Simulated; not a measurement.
# V2O8Cs4Na2, PBE: a self-consistent calculation at fixed positions

Program: an electronic-structure code (development build), plane waves with its own PAW datasets. The cell is disordered. It was generated, and needn't be a real material.

## Input

Lengths are in Å, energies in eV and positions fractional. Keys for the starting density, mixing and convergence are left out.

```yaml
crystal:
  lattice:
    - [6.927332, -0.371136, -0.191439]
    - [-0.463426, 6.560066, -0.712621]
    - [-0.219251, -0.557299, 8.20096]
  atoms:
    - { symbol: V, position: [0.520468, 0.228886, 0.761986] }
    - { symbol: V, position: [0.721501, 0.523852, 0.381281] }
    - { symbol: O, position: [0.414513, 0.570897, 0.304919] }
    - { symbol: O, position: [0.358581, 0.658965, 0.549155] }
    - { symbol: Cs, position: [0.291886, 0.711099, 0.891104] }
    - { symbol: Cs, position: [0.170228, 0.187494, 0.461374] }
    - { symbol: O, position: [0.533443, 0.523851, 0.658779] }
    - { symbol: O, position: [0.814609, 0.420625, 0.651897] }
    - { symbol: Na, position: [0.628931, 0.08487, 0.36021] }
    - { symbol: Na, position: [0.411278, 0.236262, 0.094001] }
    - { symbol: O, position: [0.0245, 0.554202, 0.583273] }
    - { symbol: O, position: [0.288405, 0.830382, 0.271111] }
    - { symbol: O, position: [0.135, 0.773586, 0.512558] }
    - { symbol: O, position: [0.517005, 0.759957, 0.19446] }
    - { symbol: Cs, position: [0.933043, 0.321249, 0.063024] }
    - { symbol: Cs, position: [0.816608, 0.873255, 0.710556] }
kpoints:
  mp_grid: { grid: [3, 3, 3], shift: [0.0, 0.5, 0.0] }
magnetization:
  spin_polarized: false
scf:
  occupations: { method: fermi_dirac }
  lower_state_search: "off"
hamiltonian:
  pseudopotentials: { kind: paw }
  xc: pbe
basis:
  ecutwfc: 420
```

## Result

- Free energy: -35992.8750 eV per cell, -2249.5547 eV per atom (its zero depends on the PAW datasets)
- Energy extrapolated to zero smearing: -35992.4724 eV per cell
- Valence electrons: 128
- k-points at the start of the run: 14
- Spin: not polarised

Electrons near each atom are the smooth valence density's integral over a sphere (radii in Å: V 1.40, O 0.95, Cs 1.40, Na 1.40). The spheres may overlap, only waves up to 11 Å⁻¹ are summed, and the values aren't ionic charges.

| Atom | Electrons |
|---|---|
| V 1 | 11.66 |
| V 2 | 11.60 |
| O 3 | 5.33 |
| O 4 | 5.28 |
| Cs 5 | 6.73 |
| Cs 6 | 6.73 |
| O 7 | 5.41 |
| O 8 | 5.39 |
| Na 9 | 8.32 |
| Na 10 | 8.34 |
| O 11 | 5.40 |
| O 12 | 5.32 |
| O 13 | 5.35 |
| O 14 | 5.36 |
| Cs 15 | 6.70 |
| Cs 16 | 6.73 |

Long-wave Fourier components of the smooth valence density, as its integral over the cell times exp(-iG·r), in electrons:

| h k l | d, Å | Re | Im |
|---|---|---|---|
| 0 0 1 | 8.078 | -26.4 | -1.86 |
| 1 0 0 | 6.872 | -25.2 | -0.29 |
| 0 1 0 | 6.459 | -19.6 | 0.45 |
| 0 1 -1 | 5.557 | 7.29 | -8.46 |
| 1 0 -1 | 5.433 | -0.19 | -13.3 |
| 1 0 1 | 5.055 | -9.20 | 0.99 |
| 1 -1 0 | 5.048 | -13.1 | -11.5 |
| 0 1 1 | 4.652 | 15.6 | -15.6 |
| 1 -1 1 | 4.459 | 8.97 | 7.06 |
| 1 1 0 | 4.426 | 12.8 | -1.69 |
| 1 1 -1 | 4.195 | 12.0 | 2.74 |
| 1 -1 -1 | 4.122 | -7.97 | 4.93 |
| 0 0 2 | 4.039 | -8.21 | -3.29 |
| 0 1 -2 | 3.741 | -2.23 | -8.56 |

This state isn't known to be the ground state.
